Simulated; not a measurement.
# Cr2Hg8Nd2, r2SCAN: a self-consistent calculation at fixed positions

Program: an electronic-structure code (development build), plane waves with its own PAW datasets. The cell is a known structure type with other elements put in, at an estimated volume. It was generated, and needn't be a real material.

## Input

Lengths are in Å, energies in eV and positions fractional. Keys for the starting density, mixing and convergence are left out.

```yaml
crystal:
  lattice:
    - [-4.57143544, 4.57143544, 4.00133571]
    - [4.57143544, -4.57143544, 4.00133571]
    - [4.57143544, 4.57143544, -4.00133571]
  atoms:
    - { symbol: Cr, position: [0.625, 0.375, 0.25] }
    - { symbol: Cr, position: [0.375, 0.625, 0.75] }
    - { symbol: Hg, position: [0.636, 0.21, 0.426] }
    - { symbol: Hg, position: [0.21, 0.284, 0.574] }
    - { symbol: Hg, position: [0.284, 0.21, 0.074] }
    - { symbol: Hg, position: [0.21, 0.636, 0.926] }
    - { symbol: Hg, position: [0.364, 0.79, 0.574] }
    - { symbol: Hg, position: [0.79, 0.364, 0.074] }
    - { symbol: Hg, position: [0.716, 0.79, 0.926] }
    - { symbol: Hg, position: [0.79, 0.716, 0.426] }
    - { symbol: Nd, position: [0.875, 0.125, 0.75] }
    - { symbol: Nd, position: [0.125, 0.875, 0.25] }
kpoints:
  mp_grid: { grid: [3, 3, 3], shift: [0.0, 0.0, 0.0] }
magnetization:
  spin_polarized: false
scf:
  occupations: { method: methfessel_paxton, width: 0.1067 }
hamiltonian:
  pseudopotentials: { kind: paw }
  xc: r2scan
basis:
  ecutwfc: 500
```

## Result

- Free energy: -132051.5931 eV per cell, -11004.2994 eV per atom (its zero depends on the PAW datasets)
- Energy extrapolated to zero smearing: -132051.5761 eV per cell
- Valence electrons: 216
- k-points at the start of the run: 14 (the crystal's symmetry wasn't imposed)
- Spin: not polarised

Electrons near each atom are the smooth valence density's integral over a sphere (radii in Å: Cr 1.40, Hg 1.40, Nd 1.40). The spheres may overlap, only waves up to 11 Å⁻¹ are summed, and the values aren't ionic charges.

| Atom | Electrons |
|---|---|
| Cr 1 | 15.73 |
| Cr 2 | 15.73 |
| Hg 3 | 18.94 |
| Hg 4 | 18.94 |
| Hg 5 | 18.94 |
| Hg 6 | 18.94 |
| Hg 7 | 18.94 |
| Hg 8 | 18.94 |
| Hg 9 | 18.94 |
| Hg 10 | 18.94 |
| Nd 11 | 11.56 |
| Nd 12 | 11.56 |

Long-wave Fourier components of the smooth valence density, as its integral over the cell times exp(-iG·r), in electrons:

| h k l | d, Å | Re | Im |
|---|---|---|---|
| 0 1 0 | 6.022 | -15.1 | 0.00 |
| 0 1 -1 | 6.022 | 15.1 | 0.00 |
| 1 0 0 | 6.022 | -15.1 | 0.00 |
| 1 0 -1 | 6.022 | -15.1 | 0.00 |
| 1 -1 1 | 4.571 | -68.2 | 0.00 |
| 1 -1 -1 | 4.571 | 68.2 | 0.00 |
| 2 -1 0 | 3.641 | 37.0 | -0.02 |
| 0 1 1 | 3.641 | -37.0 | 0.02 |
| 0 1 -2 | 3.641 | 37.0 | 0.02 |
| 1 0 1 | 3.641 | 37.0 | 0.02 |
| 1 0 -2 | 3.641 | 37.0 | -0.02 |
| 1 -2 0 | 3.641 | 37.0 | -0.02 |
| 1 -2 1 | 3.641 | 37.0 | 0.02 |
| 2 -1 -1 | 3.641 | -37.0 | -0.02 |

This state isn't known to be the ground state.
